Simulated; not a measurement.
# BeNa4P2, r2SCAN: a self-consistent calculation at fixed positions

Program: an electronic-structure code (development build), plane waves with its own PAW datasets. The cell is a known structure type with other elements put in, then strained and with its atoms displaced. It was generated, and needn't be a real material.

## Input

Lengths are in Å, energies in eV and positions fractional. Keys for the starting density, mixing and convergence are left out.

```yaml
crystal:
  lattice:
    - [2.643385, 4.864624, 0.009935]
    - [-2.807596, 4.959432, -0.043252]
    - [-2.668648, 1.654288, 8.285963]
  atoms:
    - { symbol: Be, position: [0.010389, 0.021677, 0.996223] }
    - { symbol: Na, position: [0.405019, 0.182005, 0.161913] }
    - { symbol: Na, position: [0.600617, 0.733626, 0.825469] }
    - { symbol: P, position: [0.107744, 0.792717, 0.291815] }
    - { symbol: P, position: [0.899619, 0.198753, 0.73847] }
    - { symbol: Na, position: [0.219741, 0.535726, 0.675268] }
    - { symbol: Na, position: [0.839188, 0.404489, 0.350844] }
kpoints:
  mp_grid: { grid: [4, 4, 2], shift: [0.5, 0.5, 0.0] }
magnetization:
  spin_polarized: false
scf:
  occupations: { method: fermi_dirac }
  lower_state_search: "off"
hamiltonian:
  pseudopotentials: { kind: paw }
  xc: r2scan
basis:
  ecutwfc: 500
```

## Result

- Free energy: -7567.5311 eV per cell, -1081.0759 eV per atom (its zero depends on the PAW datasets)
- Energy extrapolated to zero smearing: -7567.5298 eV per cell
- Valence electrons: 48
- k-points at the start of the run: 16
- Spin: not polarised

Electrons near each atom are the smooth valence density's integral over a sphere (radii in Å: Be 1.31, Na 1.40, P 1.39). The spheres may overlap, only waves up to 11 Å⁻¹ are summed, and the values aren't ionic charges.

| Atom | Electrons |
|---|---|
| Be 1 | 1.51 |
| Na 2 | 8.14 |
| Na 3 | 8.17 |
| P 4 | 4.15 |
| P 5 | 4.30 |
| Na 6 | 8.16 |
| Na 7 | 8.15 |

Long-wave Fourier components of the smooth valence density, as its integral over the cell times exp(-iG·r), in electrons:

| h k l | d, Å | Re | Im |
|---|---|---|---|
| 0 0 1 | 8.317 | -0.44 | 1.17 |
| 1 1 0 | 4.823 | -2.78 | -2.87 |
| 0 1 1 | 4.728 | -1.73 | -3.93 |
| 1 0 0 | 4.627 | -0.29 | -0.96 |
| 1 1 1 | 4.559 | -4.98 | 1.78 |
| 0 1 0 | 4.539 | -8.16 | -2.07 |
| 1 0 -1 | 4.375 | -9.05 | 1.53 |
| 0 0 2 | 4.158 | -19.3 | 1.70 |
| 1 1 -1 | 3.870 | -4.86 | -2.45 |
| 0 1 2 | 3.783 | -3.79 | -3.71 |
| 1 0 1 | 3.777 | -7.77 | -2.07 |
| 0 1 -1 | 3.509 | 19.9 | 5.33 |
| 1 1 2 | 3.488 | 21.2 | 3.21 |
| 1 0 -2 | 3.397 | 18.3 | -2.24 |

This state isn't known to be the ground state.
